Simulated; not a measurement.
# F14K6Te3, PBE: a self-consistent calculation at fixed positions

Program: an electronic-structure code (development build), plane waves with its own PAW datasets. The cell is a crystal's, with a point defect. It was generated, and needn't be a real material.

## Input

Lengths are in Å, energies in eV and positions fractional. Keys for the starting density, mixing and convergence are left out.

```yaml
crystal:
  lattice:
    - [0.048374, 8.845346, -0.072088]
    - [4.474513, 0.024187, -0.034927]
    - [2.311388, -2.110261, -10.962287]
  atoms:
    - { symbol: F, position: [0.916274, 0.19059, 0.625239] }
    - { symbol: F, position: [0.406326, 0.186531, 0.607434] }
    - { symbol: F, position: [0.602031, 0.810559, 0.382804] }
    - { symbol: F, position: [0.104151, 0.803187, 0.379962] }
    - { symbol: K, position: [0.84339, 0.330691, 0.367017] }
    - { symbol: K, position: [0.331728, 0.349486, 0.357002] }
    - { symbol: K, position: [0.661615, 0.673691, 0.635026] }
    - { symbol: K, position: [0.163643, 0.72239, 0.638361] }
    - { symbol: K, position: [0.259604, 0.471398, 0.001338] }
    - { symbol: K, position: [0.755521, 0.505459, 0.002229] }
    - { symbol: F, position: [0.949975, 0.591614, 0.803188] }
    - { symbol: F, position: [0.443636, 0.598625, 0.804336] }
    - { symbol: F, position: [0.203062, 0.073398, 0.803273] }
    - { symbol: F, position: [0.694215, 0.08911, 0.805926] }
    - { symbol: F, position: [0.536993, 0.429206, 0.175098] }
    - { symbol: F, position: [0.054315, 0.42032, 0.185989] }
    - { symbol: F, position: [0.284145, 0.892541, 0.190012] }
    - { symbol: F, position: [0.795321, 0.914779, 0.182752] }
    - { symbol: F, position: [0.006623, 0.996359, 0.001884] }
    - { symbol: F, position: [0.495424, 0.032091, 0.992385] }
    - { symbol: Te, position: [0.947529, 0.090047, 0.812483] }
    - { symbol: Te, position: [0.541564, 0.887662, 0.187419] }
    - { symbol: Te, position: [0.055659, 0.898328, 0.195904] }
kpoints:
  mp_grid: { grid: [2, 4, 2], shift: [0.5, 0.5, 0.0] }
magnetization:
  spin_polarized: false
scf:
  occupations: { method: fermi_dirac, width: 0.0411 }
  lower_state_search: "off"
hamiltonian:
  pseudopotentials: { kind: paw }
  xc: pbe
total_charge: -1
basis:
  ecutwfc: 420
```

## Result

- Free energy: -41481.3488 eV per cell, -1803.5369 eV per atom (its zero depends on the PAW datasets)
- Energy extrapolated to zero smearing: -41481.3266 eV per cell
- Valence electrons: 201
- k-points at the start of the run: 8
- Spin: not polarised

Electrons near each atom are the smooth valence density's integral over a sphere (radii in Å: F 0.96, K 1.40, Te 1.40). The spheres may overlap, only waves up to 11 Å⁻¹ are summed, and the values aren't ionic charges.

| Atom | Electrons |
|---|---|
| F 1 | 6.71 |
| F 2 | 6.62 |
| F 3 | 6.69 |
| F 4 | 6.73 |
| K 5 | 7.81 |
| K 6 | 7.85 |
| K 7 | 7.81 |
| K 8 | 7.82 |
| K 9 | 7.82 |
| K 10 | 7.81 |
| F 11 | 6.71 |
| F 12 | 6.63 |
| F 13 | 6.61 |
| F 14 | 6.62 |
| F 15 | 6.72 |
| F 16 | 6.72 |
| F 17 | 6.76 |
| F 18 | 6.70 |
| F 19 | 6.76 |
| F 20 | 6.64 |
| Te 21 | 14.11 |
| Te 22 | 14.20 |
| Te 23 | 14.39 |

Long-wave Fourier components of the smooth valence density, as its integral over the cell times exp(-iG·r), in electrons:

| h k l | d, Å | Re | Im |
|---|---|---|---|
| 0 0 1 | 10.961 | 25.5 | -13.3 |
| 1 0 0 | 8.697 | 13.2 | 0.78 |
| 1 0 -1 | 7.513 | 9.92 | -9.96 |
| 1 0 1 | 6.278 | -2.38 | 12.4 |
| 0 0 2 | 5.480 | -41.8 | -11.1 |
| 1 0 -2 | 5.073 | -7.72 | -9.41 |
| 0 1 1 | 4.397 | 28.4 | -3.68 |
| 0 1 0 | 4.370 | 25.9 | 10.1 |
| 2 0 0 | 4.348 | 25.2 | -6.36 |
| 2 0 -1 | 4.321 | 29.9 | 6.12 |
| 1 0 2 | 4.296 | -13.3 | 7.90 |
| 1 1 0 | 3.985 | 13.0 | -3.93 |
| 1 -1 -1 | 3.961 | 9.17 | -2.48 |
| 1 1 1 | 3.888 | 6.82 | 10.4 |

This state isn't known to be the ground state.
